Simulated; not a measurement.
# Ni2La3N3B2, r2SCAN: a self-consistent calculation at fixed positions

Program: an electronic-structure code (development build), plane waves with its own PAW datasets. The cell matches entry 1510743 of the Crystallography Open Database, at 0.972 times its volume per atom.

## Input

Lengths are in Å, energies in eV and positions fractional. Keys for the starting density, mixing and convergence are left out.

```yaml
crystal:
  lattice:
    - [-1.84721776, 1.84721776, 10.23645877]
    - [1.84721776, -1.84721776, 10.23645877]
    - [1.84721776, 1.84721776, -10.23645877]
  atoms:
    - { symbol: Ni, position: [0.25, 0.75, 0.5] }
    - { symbol: Ni, position: [0.75, 0.25, 0.5] }
    - { symbol: La, position: [0.628, 0.628, 0.0] }
    - { symbol: La, position: [0.372, 0.372, 0.0] }
    - { symbol: "N", position: [0.133, 0.133, 0.0] }
    - { symbol: "N", position: [0.867, 0.867, 0.0] }
    - { symbol: "N", position: [0.5, 0.5, 0.0] }
    - { symbol: La, position: [0.0, 0.0, 0.0] }
    - { symbol: B, position: [0.221, 0.221, 0.0] }
    - { symbol: B, position: [0.779, 0.779, 0.0] }
kpoints:
  mp_grid: { grid: [5, 5, 7], shift: [0.5, 0.5, 0.5] }
magnetization:
  spin_polarized: false
scf:
  occupations: { method: fermi_dirac }
  lower_state_search: "off"
hamiltonian:
  pseudopotentials: { kind: paw }
  xc: r2scan
basis:
  ecutwfc: 500
```

## Result

- Free energy: -31961.3315 eV per cell, -3196.1331 eV per atom (its zero depends on the PAW datasets)
- Energy extrapolated to zero smearing: -31961.2881 eV per cell
- Valence electrons: 90
- k-points at the start of the run: 54
- Spin: not polarised

Electrons near each atom are the smooth valence density's integral over a sphere (radii in Å: Ni 1.38, La 1.40, N 1.02, B 1.15). The spheres may overlap, only waves up to 11 Å⁻¹ are summed, and the values aren't ionic charges.

| Atom | Electrons |
|---|---|
| Ni 1 | 18.65 |
| Ni 2 | 18.65 |
| La 3 | 8.31 |
| La 4 | 8.31 |
| N 5 | 4.81 |
| N 6 | 4.81 |
| N 7 | 4.78 |
| La 8 | 8.32 |
| B 9 | 3.27 |
| B 10 | 3.27 |

Long-wave Fourier components of the smooth valence density, as its integral over the cell times exp(-iG·r), in electrons:

| h k l | d, Å | Re | Im |
|---|---|---|---|
| 1 1 -1 | 10.236 | -27.2 | 0.00 |
| 2 2 -2 | 5.118 | 24.2 | 0.00 |
| 0 1 0 | 3.636 | -0.17 | 0.00 |
| 0 1 -1 | 3.636 | -0.17 | 0.00 |
| 1 0 0 | 3.636 | -0.17 | 0.00 |
| 1 0 -1 | 3.636 | -0.17 | 0.00 |
| 3 3 -3 | 3.412 | -18.3 | 0.00 |
| 1 2 -2 | 3.249 | 0.13 | 0.00 |
| 1 2 -1 | 3.249 | 0.13 | 0.00 |
| 2 1 -2 | 3.249 | 0.13 | 0.00 |
| 2 1 -1 | 3.249 | 0.13 | 0.00 |
| 2 3 -3 | 2.743 | 2.92 | 0.00 |
| 3 2 -3 | 2.743 | 2.92 | 0.00 |
| 2 3 -2 | 2.743 | 2.92 | 0.00 |

This state isn't known to be the ground state.
